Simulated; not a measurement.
# LaBAl2RuIr, LDA with spin-orbit coupling: a self-consistent calculation at fixed positions

Program: an electronic-structure code (development build), plane waves with its own PAW datasets. The cell is a crystal's, with a point defect. It was generated, and needn't be a real material.

## Input

Lengths are in Å, energies in eV and positions fractional. Keys for the starting density, mixing and convergence are left out.

```yaml
crystal:
  lattice:
    - [4.202072, 7.6e-05, -0.002501]
    - [7.6e-05, 4.185428, -0.026349]
    - [-0.003363, -0.035428, 5.810492]
  atoms:
    - { symbol: La, position: [0.9807, 0.027325, 0.48906] }
    - { symbol: B, position: [0.051364, 0.030806, 0.995749] }
    - { symbol: Al, position: [0.469077, 0.46805, 0.23946] }
    - { symbol: Al, position: [0.460755, 0.497168, 0.775884] }
    - { symbol: Ru, position: [0.998988, 0.475617, 0.958588] }
    - { symbol: Ir, position: [0.461281, 0.963886, 0.006371] }
kpoints:
  mp_grid: { grid: [4, 4, 3], shift: [0.0, 0.5, 0.5] }
magnetization:
  noncollinear: true
  spin_orbit: true
scf:
  occupations: { method: cold, width: 0.1289 }
hamiltonian:
  pseudopotentials: { kind: paw_fr }
  xc: lda
basis:
  ecutwfc: 420
```

## Result

- Free energy: -24712.1215 eV per cell, -4118.6869 eV per atom (its zero depends on the PAW datasets)
- Energy extrapolated to zero smearing: -24712.1223 eV per cell
- Valence electrons: 53
- k-points at the start of the run: 24
- Spin: spinor wavefunctions, with every site's spin moment under 0.01 μB

Electrons near each atom are the smooth valence density's integral over a sphere (radii in Å: La 1.40, B 1.15, Al 1.40, Ru 1.40, Ir 1.40). The spheres may overlap, only waves up to 11 Å⁻¹ are summed, and the values aren't ionic charges.

| Atom | Electrons |
|---|---|
| La 1 | 8.22 |
| B 2 | 3.82 |
| Al 3 | 2.41 |
| Al 4 | 2.83 |
| Ru 5 | 15.69 |
| Ir 6 | 16.59 |

Long-wave Fourier components of the smooth valence density, as its integral over the cell times exp(-iG·r), in electrons:

| h k l | d, Å | Re | Im |
|---|---|---|---|
| 0 0 1 | 5.810 | 22.8 | 2.48 |
| 1 0 0 | 4.202 | 5.41 | -3.54 |
| 0 1 0 | 4.185 | 5.84 | -0.78 |
| 0 1 -1 | 3.416 | -3.14 | 4.99 |
| 1 0 -1 | 3.407 | -3.86 | -6.84 |
| 1 0 1 | 3.403 | -3.91 | -0.87 |
| 0 1 1 | 3.376 | -2.43 | -2.10 |
| 1 1 0 | 2.965 | -12.3 | -6.65 |
| 1 -1 0 | 2.965 | -13.4 | 2.34 |
| 0 0 2 | 2.905 | 21.7 | 4.57 |
| 1 1 -1 | 2.652 | -18.2 | -3.74 |
| 1 -1 1 | 2.650 | -19.0 | -1.92 |
| 1 -1 -1 | 2.633 | -18.1 | 2.07 |
| 1 1 1 | 2.631 | -17.5 | -7.74 |

This state isn't known to be the ground state.
